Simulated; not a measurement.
# Cs4Si2As4, PBEsol: a self-consistent calculation at fixed positions

Program: an electronic-structure code (development build), plane waves with its own PAW datasets. The cell matches entry 1008523 of the Crystallography Open Database, at 1.045 times its volume per atom.

## Input

Lengths are in Å, energies in eV and positions fractional. Keys for the starting density, mixing and convergence are left out.

```yaml
crystal:
  lattice:
    - [0.0, 0.0, 6.514633]
    - [7.318815, -3.8413, 3.257317]
    - [7.318815, 3.8413, -3.257317]
  atoms:
    - { symbol: Cs, position: [0.3356, 0.0173, 0.6885] }
    - { symbol: Cs, position: [0.6644, 0.9827, 0.3115] }
    - { symbol: Cs, position: [0.1644, 0.6885, 0.0173] }
    - { symbol: Cs, position: [0.8356, 0.3115, 0.9827] }
    - { symbol: Si, position: [0.25, 0.5, 0.5] }
    - { symbol: Si, position: [0.75, 0.5, 0.5] }
    - { symbol: As, position: [0.3458, 0.7452, 0.4368] }
    - { symbol: As, position: [0.6542, 0.2548, 0.5632] }
    - { symbol: As, position: [0.1542, 0.4368, 0.7452] }
    - { symbol: As, position: [0.8458, 0.5632, 0.2548] }
kpoints:
  mp_grid: { grid: [4, 3, 3], shift: [0.0, 0.5, 0.5] }
magnetization:
  spin_polarized: false
scf:
  occupations: { method: fermi_dirac, width: 0.0373 }
  lower_state_search: "off"
hamiltonian:
  pseudopotentials: { kind: paw }
  xc: pbesol
basis:
  ecutwfc: 420
```

## Result

- Free energy: -42843.0478 eV per cell, -4284.3048 eV per atom (its zero depends on the PAW datasets)
- Energy extrapolated to zero smearing: -42843.0478 eV per cell
- Valence electrons: 104
- k-points at the start of the run: 14
- Spin: not polarised

Electrons near each atom are the smooth valence density's integral over a sphere (radii in Å: Cs 1.40, Si 1.40, As 1.40). The spheres may overlap, only waves up to 11 Å⁻¹ are summed, and the values aren't ionic charges.

| Atom | Electrons |
|---|---|
| Cs 1 | 6.69 |
| Cs 2 | 6.69 |
| Cs 3 | 6.69 |
| Cs 4 | 6.69 |
| Si 5 | 3.40 |
| Si 6 | 3.40 |
| As 7 | 14.12 |
| As 8 | 14.12 |
| As 9 | 14.12 |
| As 10 | 14.12 |

Long-wave Fourier components of the smooth valence density, as its integral over the cell times exp(-iG·r), in electrons:

| h k l | d, Å | Re | Im |
|---|---|---|---|
| 0 1 1 | 7.319 | 21.8 | 0.00 |
| 0 0 1 | 6.803 | -23.9 | 0.00 |
| 0 1 0 | 6.803 | -23.9 | 0.00 |
| 0 1 2 | 4.119 | -8.93 | 0.00 |
| 0 2 1 | 4.119 | -8.93 | 0.00 |
| 1 2 0 | 4.111 | 20.2 | 0.00 |
| 1 0 -2 | 4.111 | -20.2 | 0.00 |
| 1 -1 -1 | 4.111 | 20.2 | 0.00 |
| 1 1 1 | 4.111 | -20.2 | 0.00 |
| 0 1 -1 | 3.841 | -21.7 | 0.00 |
| 0 2 2 | 3.659 | -40.8 | 0.00 |
| 0 0 2 | 3.401 | -2.04 | 0.00 |
| 0 2 0 | 3.401 | -2.04 | 0.00 |
| 2 1 -1 | 3.257 | 54.5 | 0.00 |

This state isn't known to be the ground state.
